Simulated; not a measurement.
# KCuF3, r2SCAN0: a self-consistent calculation at fixed positions

Program: an electronic-structure code (development build), plane waves with its own PAW datasets. The cell is a known structure type with other elements put in, at an estimated volume. It was generated, and needn't be a real material.

## Input

Lengths are in Å, energies in eV and positions fractional. Keys for the starting density, mixing and convergence are left out.

```yaml
crystal:
  lattice:
    - [3.920808, 0.0, 0.0]
    - [0.0, 3.920808, 0.0]
    - [0.0, 0.0, 3.920808]
  atoms:
    - { symbol: K, position: [0.5, 0.5, 0.5] }
    - { symbol: Cu, position: [0.0, 0.0, 0.0], spin: 1.0 }
    - { symbol: F, position: [0.5, 0.0, 0.0] }
    - { symbol: F, position: [0.0, 0.5, 0.0] }
    - { symbol: F, position: [0.0, 0.0, 0.5] }
kpoints:
  mp_grid: { grid: [5, 5, 5], shift: [0, 0, 0] }
magnetization:
  spin_polarized: true
scf:
  occupations: { method: fermi_dirac }
hamiltonian:
  pseudopotentials: { kind: paw }
  xc: r2scan0
basis:
  ecutwfc: 500
```

## Result

- Free energy: -10602.9609 eV per cell, -2120.5922 eV per atom (its zero depends on the PAW datasets)
- Energy extrapolated to zero smearing: -10602.9609 eV per cell
- Valence electrons: 49
- k-points at the start of the run: 10
- Spin: collinear
- Total spin moment of the cell: about 1.0 μB

Electrons near each atom are the smooth valence density's integral over a sphere (radii in Å: K 1.40, Cu 1.40, F 0.96). The spheres may overlap, only waves up to 11 Å⁻¹ are summed, and the values aren't ionic charges. The spin moments are the program's own, from other spheres that don't overlap.

| Atom | Electrons | Spin moment, μB |
|---|---|---|
| K 1 | 7.85 | 0.00 |
| Cu 2 | 19.03 | 0.88 |
| F 3 | 6.82 | 0.02 |
| F 4 | 6.80 | 0.07 |
| F 5 | 6.82 | 0.02 |

Long-wave Fourier components of the smooth valence density, as the integral over the cell of the density times exp(-iG·r), in electrons:

| h k l | d, Å | Re | Im |
|---|---|---|---|
| 0 0 1 | 3.921 | 15.7 | 0.00 |
| 0 1 0 | 3.921 | 15.8 | 0.00 |
| 1 0 0 | 3.921 | 15.7 | 0.00 |
| 0 1 1 | 2.772 | 13.3 | 0.00 |
| 0 1 -1 | 2.772 | 13.3 | 0.00 |
| 1 0 1 | 2.772 | 13.2 | 0.00 |
| 1 0 -1 | 2.772 | 13.2 | 0.00 |
| 1 1 0 | 2.772 | 13.3 | 0.00 |
| 1 -1 0 | 2.772 | 13.3 | 0.00 |
| 1 1 1 | 2.264 | -4.87 | 0.00 |
| 1 1 -1 | 2.264 | -4.87 | 0.00 |
| 1 -1 1 | 2.264 | -4.87 | 0.00 |
| 1 -1 -1 | 2.264 | -4.87 | 0.00 |
| 0 0 2 | 1.960 | 25.8 | 0.00 |

This state isn't known to be the ground state.
